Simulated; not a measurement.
# RhIrB2K, a composed functional +U: a self-consistent calculation at fixed positions

Program: an electronic-structure code (development build), plane waves with its own PAW datasets. The cell is a crystal's, with a point defect. It was generated, and needn't be a real material.

## Input

Lengths are in Å, energies in eV and positions fractional. Keys for the starting density, mixing and convergence are left out.

```yaml
crystal:
  lattice:
    - [0.000126, 3.916067, -0.000123]
    - [3.915527, 0.000126, -0.001026]
    - [1.959313, 1.958275, -5.67417]
  atoms:
    - { symbol: Rh, position: [0.694148, 0.281517, 0.490743] }
    - { symbol: Ir, position: [0.260059, 0.734863, 0.501596] }
    - { symbol: B, position: [0.413778, 0.385327, 0.25533] }
    - { symbol: B, position: [0.54035, 0.604822, 0.782215] }
    - { symbol: K, position: [0.993062, 0.98159, 0.018663] }
kpoints:
  mp_grid: { grid: [5, 5, 3], shift: [0.0, 0.0, 0.5] }
magnetization:
  spin_polarized: false
scf:
  occupations: { method: gaussian, width: 0.261 }
  lower_state_search: "off"
hamiltonian:
  pseudopotentials: { kind: paw }
  xc: { exchange: { pbe: 0.58, slater: 0.42 }, correlation: pbesol }
  hubbard:
    projectors: all-electron-ortho-atomic
    sites:
      - { species: Ir, l: d, u_eff: 2.55 }
      - { species: Rh, l: d, u_eff: 0.96 }
basis:
  ecutwfc: 420
```

## Result

- Free energy: -19949.4954 eV per cell, -3989.8991 eV per atom (its zero depends on the PAW datasets)
- Energy extrapolated to zero smearing: -19949.4423 eV per cell
- Valence electrons: 49
- k-points at the start of the run: 38
- Spin: not polarised

Electrons near each atom are the smooth valence density's integral over a sphere (radii in Å: Rh 1.40, Ir 1.40, B 1.15, K 1.40). The spheres may overlap, only waves up to 11 Å⁻¹ are summed, and the values aren't ionic charges.

| Atom | Electrons |
|---|---|
| Rh 1 | 16.32 |
| Ir 2 | 15.93 |
| B 3 | 2.49 |
| B 4 | 2.24 |
| K 5 | 7.93 |

Eigenvalues of the Hubbard occupation matrices (for one spin):

- Rh 1 4d: 0.76 0.79 0.81 0.85 0.88
- Ir 2 5d: 0.75 0.77 0.79 0.82 0.87

Long-wave Fourier components of the smooth valence density, as its integral over the cell times exp(-iG·r), in electrons:

| h k l | d, Å | Re | Im |
|---|---|---|---|
| 0 0 1 | 5.674 | -21.5 | -1.65 |
| 0 1 1 | 3.702 | 6.34 | 0.68 |
| 1 0 1 | 3.702 | 10.3 | -0.01 |
| 1 0 0 | 3.702 | -2.17 | -0.38 |
| 0 1 0 | 3.701 | -0.27 | 0.24 |
| 0 0 2 | 2.837 | 21.9 | 0.45 |
| 1 1 1 | 2.769 | -12.2 | -2.00 |
| 1 -1 0 | 2.769 | -10.8 | -3.86 |
| 0 1 2 | 2.721 | 4.39 | -1.62 |
| 1 0 2 | 2.721 | 0.97 | -1.23 |
| 1 0 -1 | 2.720 | 8.46 | 0.44 |
| 0 1 -1 | 2.720 | 9.06 | 1.75 |
| 1 1 2 | 2.489 | 20.1 | 2.20 |
| 1 -1 -1 | 2.489 | 20.4 | 3.35 |

This state isn't known to be the ground state.
